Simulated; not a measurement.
# Li2Nb2O4, a composed functional: a self-consistent calculation at fixed positions

Program: an electronic-structure code (development build), plane waves with its own PAW datasets. The cell matches entry 1008671 of the Crystallography Open Database, at 1.005 times its volume per atom.

## Input

Lengths are in Å, energies in eV and positions fractional. Keys for the starting density, mixing and convergence are left out.

```yaml
crystal:
  lattice:
    - [2.92616803, 0.0, 0.0]
    - [-1.46308402, 2.53413565, 0.0]
    - [0.0, 0.0, 10.47750477]
  atoms:
    - { symbol: Li, position: [0.0, 0.0, 0.0] }
    - { symbol: Li, position: [0.0, 0.0, 0.5] }
    - { symbol: Nb, position: [0.3333, 0.6667, 0.75] }
    - { symbol: Nb, position: [0.6666, 0.3333, 0.25] }
    - { symbol: O, position: [0.3333, 0.6667, 0.1285] }
    - { symbol: O, position: [0.6666, 0.3333, 0.6285] }
    - { symbol: O, position: [0.3333, 0.6667, 0.3715] }
    - { symbol: O, position: [0.6667, 0.3334, 0.8715] }
kpoints:
  mp_grid: { grid: [7, 7, 2], shift: [0.0, 0.0, 0.0] }
magnetization:
  spin_polarized: false
scf:
  occupations: { method: fermi_dirac, width: 0.043 }
  lower_state_search: "off"
hamiltonian:
  pseudopotentials: { kind: paw }
  xc:
    exchange: { pbe: { weight: 1.0, kappa: 1.163, mu: 0.2738 } }
    correlation: pbe
basis:
  ecutwfc: 420
```

## Result

- Free energy: -11899.3281 eV per cell, -1487.4160 eV per atom (its zero depends on the PAW datasets)
- Energy extrapolated to zero smearing: -11899.3281 eV per cell
- Valence electrons: 56
- k-points at the start of the run: 50
- Spin: not polarised

Electrons near each atom are the smooth valence density's integral over a sphere (radii in Å: Li 1.40, Nb 1.40, O 0.95). The spheres may overlap, only waves up to 11 Å⁻¹ are summed, and the values aren't ionic charges.

| Atom | Electrons |
|---|---|
| Li 1 | 3.15 |
| Li 2 | 3.15 |
| Nb 3 | 11.90 |
| Nb 4 | 11.90 |
| O 5 | 5.79 |
| O 6 | 5.79 |
| O 7 | 5.79 |
| O 8 | 5.79 |

Long-wave Fourier components of the smooth valence density, as its integral over the cell times exp(-iG·r), in electrons:

| h k l | d, Å | Re | Im |
|---|---|---|---|
| 0 0 2 | 5.239 | -16.5 | 0.00 |
| 0 0 4 | 2.619 | -0.94 | 0.00 |
| 1 -1 0 | 2.534 | -9.90 | 0.00 |
| 1 0 0 | 2.534 | -9.90 | 0.00 |
| 0 1 0 | 2.534 | -9.90 | 0.00 |
| 1 -1 1 | 2.463 | 0.50 | 0.00 |
| 1 -1 -1 | 2.463 | -0.50 | 0.00 |
| 1 0 1 | 2.463 | -0.50 | 0.00 |
| 1 0 -1 | 2.463 | 0.51 | 0.00 |
| 0 1 1 | 2.463 | 0.50 | 0.00 |
| 0 1 -1 | 2.463 | -0.50 | 0.00 |
| 1 -1 2 | 2.281 | 8.08 | 0.00 |
| 1 -1 -2 | 2.281 | 8.08 | 0.00 |
| 1 0 2 | 2.281 | 8.07 | 0.00 |

This state isn't known to be the ground state.
